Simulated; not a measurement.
# Hg4Br4S4Cu4, a composed functional: a self-consistent calculation at fixed positions

Program: an electronic-structure code (development build), plane waves with its own PAW datasets. The cell is strained, with displaced atoms. It was generated, and needn't be a real material.

## Input

Lengths are in Å, energies in eV and positions fractional. Keys for the starting density, mixing and convergence are left out.

```yaml
crystal:
  lattice:
    - [9.76913, -0.161767, -0.125606]
    - [-0.14843, 9.325313, -0.118917]
    - [-0.051929, -0.053581, 4.053263]
  atoms:
    - { symbol: Hg, position: [0.246636, 0.229722, 0.504622] }
    - { symbol: Hg, position: [0.747539, 0.773828, 0.506622] }
    - { symbol: Br, position: [0.248016, 0.977928, 0.994941] }
    - { symbol: Br, position: [0.748353, 0.019443, 0.008469] }
    - { symbol: Hg, position: [0.507106, 0.497787, 0.498158] }
    - { symbol: Hg, position: [0.00042, 0.501757, 0.494351] }
    - { symbol: S, position: [0.486198, 0.245289, 0.50229] }
    - { symbol: S, position: [0.510538, 0.754684, 0.495047] }
    - { symbol: S, position: [0.987818, 0.766731, 0.50206] }
    - { symbol: S, position: [0.014376, 0.243421, 0.499267] }
    - { symbol: Br, position: [0.254513, 0.538099, 0.010448] }
    - { symbol: Br, position: [0.74686, 0.468402, 0.00529] }
    - { symbol: Cu, position: [0.578984, 0.20625, 0.000828] }
    - { symbol: Cu, position: [0.430316, 0.790038, 0.004134] }
    - { symbol: Cu, position: [0.07565, 0.79324, 0.003407] }
    - { symbol: Cu, position: [0.919821, 0.205077, 0.977781] }
kpoints:
  mp_grid: { grid: [2, 2, 5], shift: [0.5, 0.0, 0.0] }
magnetization:
  spin_polarized: false
scf:
  occupations: { method: fermi_dirac }
  lower_state_search: "off"
hamiltonian:
  pseudopotentials: { kind: paw }
  xc: { exchange: { rpw86: 0.28, pbe: 0.72 }, correlation: pbe }
basis:
  ecutwfc: 420
```

## Result

- Free energy: -96676.7313 eV per cell, -6042.2957 eV per atom (its zero depends on the PAW datasets)
- Energy extrapolated to zero smearing: -96676.7302 eV per cell
- Valence electrons: 208
- k-points at the start of the run: 10
- Spin: not polarised

Electrons near each atom are the smooth valence density's integral over a sphere (radii in Å: Hg 1.40, Br 1.40, S 1.32, Cu 1.40). The spheres may overlap, only waves up to 11 Å⁻¹ are summed, and the values aren't ionic charges.

| Atom | Electrons |
|---|---|
| Hg 1 | 18.72 |
| Hg 2 | 18.70 |
| Br 3 | 6.14 |
| Br 4 | 6.16 |
| Hg 5 | 18.64 |
| Hg 6 | 18.55 |
| S 7 | 5.56 |
| S 8 | 5.61 |
| S 9 | 5.53 |
| S 10 | 5.58 |
| Br 11 | 6.05 |
| Br 12 | 6.05 |
| Cu 13 | 18.57 |
| Cu 14 | 18.62 |
| Cu 15 | 18.68 |
| Cu 16 | 18.61 |

Long-wave Fourier components of the smooth valence density, as its integral over the cell times exp(-iG·r), in electrons:

| h k l | d, Å | Re | Im |
|---|---|---|---|
| 1 0 0 | 9.763 | -0.55 | 2.01 |
| 0 1 0 | 9.319 | -11.6 | 0.40 |
| 1 -1 0 | 6.855 | 2.44 | 0.75 |
| 1 1 0 | 6.633 | -0.26 | -0.23 |
| 2 0 0 | 4.881 | 36.2 | -3.47 |
| 0 2 0 | 4.660 | -54.8 | 0.12 |
| 2 -1 0 | 4.384 | -25.2 | -1.33 |
| 2 1 0 | 4.267 | -24.1 | 2.83 |
| 1 -2 0 | 4.260 | -4.97 | 0.44 |
| 1 2 0 | 4.152 | 6.07 | 0.15 |
| 0 0 1 | 4.051 | 6.23 | 1.22 |
| 1 0 -1 | 3.777 | 0.60 | -1.19 |
| 0 1 -1 | 3.752 | 38.6 | -0.92 |
| 1 0 1 | 3.708 | -2.04 | 2.49 |

This state isn't known to be the ground state.
